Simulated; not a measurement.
# O6WSr2Mn, r2SCAN: a self-consistent calculation at fixed positions

Program: an electronic-structure code (development build), plane waves with its own PAW datasets. The cell is a known structure type with other elements put in, at an estimated volume. It was generated, and needn't be a real material.

## Input

Lengths are in Å, energies in eV and positions fractional. Keys for the starting density, mixing and convergence are left out.

```yaml
crystal:
  lattice:
    - [0.0, 5.560784, 0.0]
    - [5.560784, 0.0, 0.0]
    - [2.780392, 2.780392, -3.959173]
  atoms:
    - { symbol: O, position: [0.227, 0.289, 0.0] }
    - { symbol: O, position: [0.289, 0.773, 0.0] }
    - { symbol: O, position: [0.773, 0.711, 0.0] }
    - { symbol: O, position: [0.711, 0.227, 0.0] }
    - { symbol: O, position: [0.255, 0.255, 0.49] }
    - { symbol: O, position: [0.745, 0.745, 0.51] }
    - { symbol: W, position: [0.5, 0.5, 0.0] }
    - { symbol: Sr, position: [0.75, 0.25, 0.5] }
    - { symbol: Sr, position: [0.25, 0.75, 0.5] }
    - { symbol: Mn, position: [0.0, 0.0, 0.0] }
kpoints:
  mp_grid: { grid: [4, 4, 5], shift: [0.5, 0.5, 0.5] }
magnetization:
  spin_polarized: true
  magnetic_field: -4.64
scf:
  occupations: { method: fermi_dirac }
hamiltonian:
  pseudopotentials: { kind: paw }
  xc: r2scan
basis:
  ecutwfc: 500
```

## Result

- Free energy: -24834.9757 eV per cell, -2483.4976 eV per atom (its zero depends on the PAW datasets)
- Energy extrapolated to zero smearing: -24834.9455 eV per cell
- Valence electrons: 85
- k-points at the start of the run: 40
- Spin: collinear
- Total spin moment of the cell: about -4.7 μB

Electrons near each atom are the smooth valence density's integral over a sphere (radii in Å: O 0.95, W 1.40, Sr 1.40, Mn 1.40). The spheres may overlap, only waves up to 11 Å⁻¹ are summed, and the values aren't ionic charges. The spin moments are the program's own, from other spheres that don't overlap.

| Atom | Electrons | Spin moment, μB |
|---|---|---|
| O 1 | 5.81 | -0.04 |
| O 2 | 5.81 | -0.04 |
| O 3 | 5.81 | -0.04 |
| O 4 | 5.81 | -0.04 |
| O 5 | 5.80 | -0.04 |
| O 6 | 5.80 | -0.04 |
| W 7 | 13.51 | -0.03 |
| Sr 8 | 8.05 | 0.00 |
| Sr 9 | 8.05 | 0.00 |
| Mn 10 | 14.81 | -3.85 |

Long-wave Fourier components of the smooth valence density, as the integral over the cell of the density times exp(-iG·r), in electrons:

| h k l | d, Å | Re | Im |
|---|---|---|---|
| 0 1 0 | 4.551 | 1.01 | 0.00 |
| 1 0 0 | 4.551 | 1.01 | 0.00 |
| 0 1 1 | 4.551 | 1.01 | 0.00 |
| 1 0 1 | 4.551 | 1.01 | 0.00 |
| 0 0 1 | 3.959 | 19.2 | 0.00 |
| 1 1 1 | 3.932 | 18.3 | 0.00 |
| 1 -1 0 | 3.932 | 18.3 | 0.00 |
| 1 1 0 | 2.790 | 15.6 | 0.00 |
| 1 -1 1 | 2.790 | 15.6 | 0.00 |
| 1 -1 -1 | 2.790 | 15.6 | 0.00 |
| 1 1 2 | 2.790 | 15.6 | 0.00 |
| 0 2 1 | 2.780 | 17.6 | 0.00 |
| 2 0 1 | 2.780 | 17.6 | 0.00 |
| 0 1 2 | 2.385 | 3.55 | 0.00 |

This state isn't known to be the ground state.
